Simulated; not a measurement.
# ZnI2, r2SCAN: a self-consistent calculation at fixed positions

Program: an electronic-structure code (development build), plane waves with its own PAW datasets. The cell is strained, with displaced atoms. It was generated, and needn't be a real material.

## Input

Lengths are in Å, energies in eV and positions fractional. Keys for the starting density, mixing and convergence are left out.

```yaml
crystal:
  lattice:
    - [4.25441, 0.185248, 0.107264]
    - [-1.966775, 3.502235, -0.099441]
    - [-1.892851, 1.016466, 7.091365]
  atoms:
    - { symbol: Zn, position: [0.998261, 0.968851, 0.999735] }
    - { symbol: I, position: [0.276964, 0.727626, 0.763433] }
    - { symbol: I, position: [0.742639, 0.259491, 0.257458] }
kpoints:
  mp_grid: { grid: [5, 5, 3], shift: [0.5, 0.5, 0.5] }
magnetization:
  spin_polarized: false
scf:
  occupations: { method: fermi_dirac }
  lower_state_search: "off"
hamiltonian:
  pseudopotentials: { kind: paw }
  xc: r2scan
basis:
  ecutwfc: 500
```

## Result

- Free energy: -18383.1872 eV per cell, -6127.7291 eV per atom (its zero depends on the PAW datasets)
- Energy extrapolated to zero smearing: -18383.1872 eV per cell
- Valence electrons: 46
- k-points at the start of the run: 38
- Spin: not polarised

Electrons near each atom are the smooth valence density's integral over a sphere (radii in Å: Zn 1.40, I 1.40). The spheres may overlap, only waves up to 11 Å⁻¹ are summed, and the values aren't ionic charges.

| Atom | Electrons |
|---|---|
| Zn 1 | 10.75 |
| I 2 | 15.05 |
| I 3 | 15.05 |

Long-wave Fourier components of the smooth valence density, as the integral over the cell of the density times exp(-iG·r), in electrons:

| h k l | d, Å | Re | Im |
|---|---|---|---|
| 0 0 1 | 7.151 | 11.6 | -0.06 |
| 1 0 0 | 3.761 | 6.70 | 0.26 |
| 0 0 2 | 3.576 | -13.8 | 3.06 |
| 0 1 0 | 3.551 | 6.56 | 1.66 |
| 1 0 -1 | 3.546 | -13.9 | -0.01 |
| 1 -1 -1 | 3.436 | 13.0 | -1.81 |
| 1 -1 0 | 3.397 | -13.0 | 0.58 |
| 0 1 1 | 3.370 | -13.4 | 2.32 |
| 1 0 1 | 3.147 | 29.2 | -2.52 |
| 0 1 -1 | 3.020 | 28.3 | 3.75 |
| 1 -1 -2 | 2.865 | 27.1 | -0.99 |
| 1 0 -2 | 2.801 | 9.27 | 0.15 |
| 1 -1 1 | 2.798 | 3.66 | -0.75 |
| 0 1 2 | 2.713 | 8.82 | 1.48 |

This state isn't known to be the ground state.
